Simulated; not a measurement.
# P2Ir2Ca2, PBE: a self-consistent calculation at fixed positions

Program: an electronic-structure code (development build), plane waves with its own PAW datasets. The cell is a known structure type with other elements put in, then strained and with its atoms displaced. It was generated, and needn't be a real material.

## Input

Lengths are in Å, energies in eV and positions fractional. Keys for the starting density, mixing and convergence are left out.

```yaml
crystal:
  lattice:
    - [4.019151, -0.016377, -0.035719]
    - [-2.023758, 3.551185, 0.043457]
    - [-0.066222, 0.054798, 7.580583]
  atoms:
    - { symbol: P, position: [0.365392, 0.696313, 0.758032] }
    - { symbol: P, position: [0.675808, 0.333536, 0.210216] }
    - { symbol: Ir, position: [0.343999, 0.713743, 0.251766] }
    - { symbol: Ir, position: [0.655067, 0.306725, 0.75233] }
    - { symbol: Ca, position: [0.984181, 0.061269, 0.014793] }
    - { symbol: Ca, position: [0.980523, 0.030648, 0.490201] }
kpoints:
  mp_grid: { grid: [5, 5, 3], shift: [0.5, 0.5, 0.0] }
magnetization:
  spin_polarized: false
scf:
  occupations: { method: fermi_dirac }
  lower_state_search: "off"
hamiltonian:
  pseudopotentials: { kind: paw }
  xc: pbe
basis:
  ecutwfc: 420
```

## Result

- Free energy: -29019.4209 eV per cell, -4836.5701 eV per atom (its zero depends on the PAW datasets)
- Energy extrapolated to zero smearing: -29019.3570 eV per cell
- Valence electrons: 64
- k-points at the start of the run: 38
- Spin: not polarised

Electrons near each atom are the smooth valence density's integral over a sphere (radii in Å: P 1.39, Ir 1.40, Ca 1.40). The spheres may overlap, only waves up to 11 Å⁻¹ are summed, and the values aren't ionic charges.

| Atom | Electrons |
|---|---|
| P 1 | 5.08 |
| P 2 | 5.11 |
| Ir 3 | 16.29 |
| Ir 4 | 16.25 |
| Ca 5 | 8.79 |
| Ca 6 | 8.62 |

Long-wave Fourier components of the smooth valence density, as its integral over the cell times exp(-iG·r), in electrons:

| h k l | d, Å | Re | Im |
|---|---|---|---|
| 0 0 1 | 7.579 | 1.32 | -1.26 |
| 0 0 2 | 3.790 | -15.7 | -0.83 |
| 0 1 0 | 3.543 | 3.72 | -3.08 |
| 1 -1 0 | 3.507 | -5.25 | 4.10 |
| 1 0 0 | 3.484 | -2.76 | 1.73 |
| 0 1 1 | 3.227 | 15.9 | -3.59 |
| 1 -1 -1 | 3.211 | -14.1 | 0.02 |
| 0 1 -1 | 3.192 | -17.1 | 0.15 |
| 1 0 -1 | 3.175 | 13.9 | 1.88 |
| 1 -1 1 | 3.156 | 12.5 | 0.76 |
| 1 0 1 | 3.156 | -14.4 | -0.96 |
| 0 1 2 | 2.607 | 14.3 | -3.42 |
| 1 -1 -2 | 2.603 | 21.2 | 4.53 |
| 1 0 -2 | 2.575 | 19.7 | 1.44 |

This state isn't known to be the ground state.
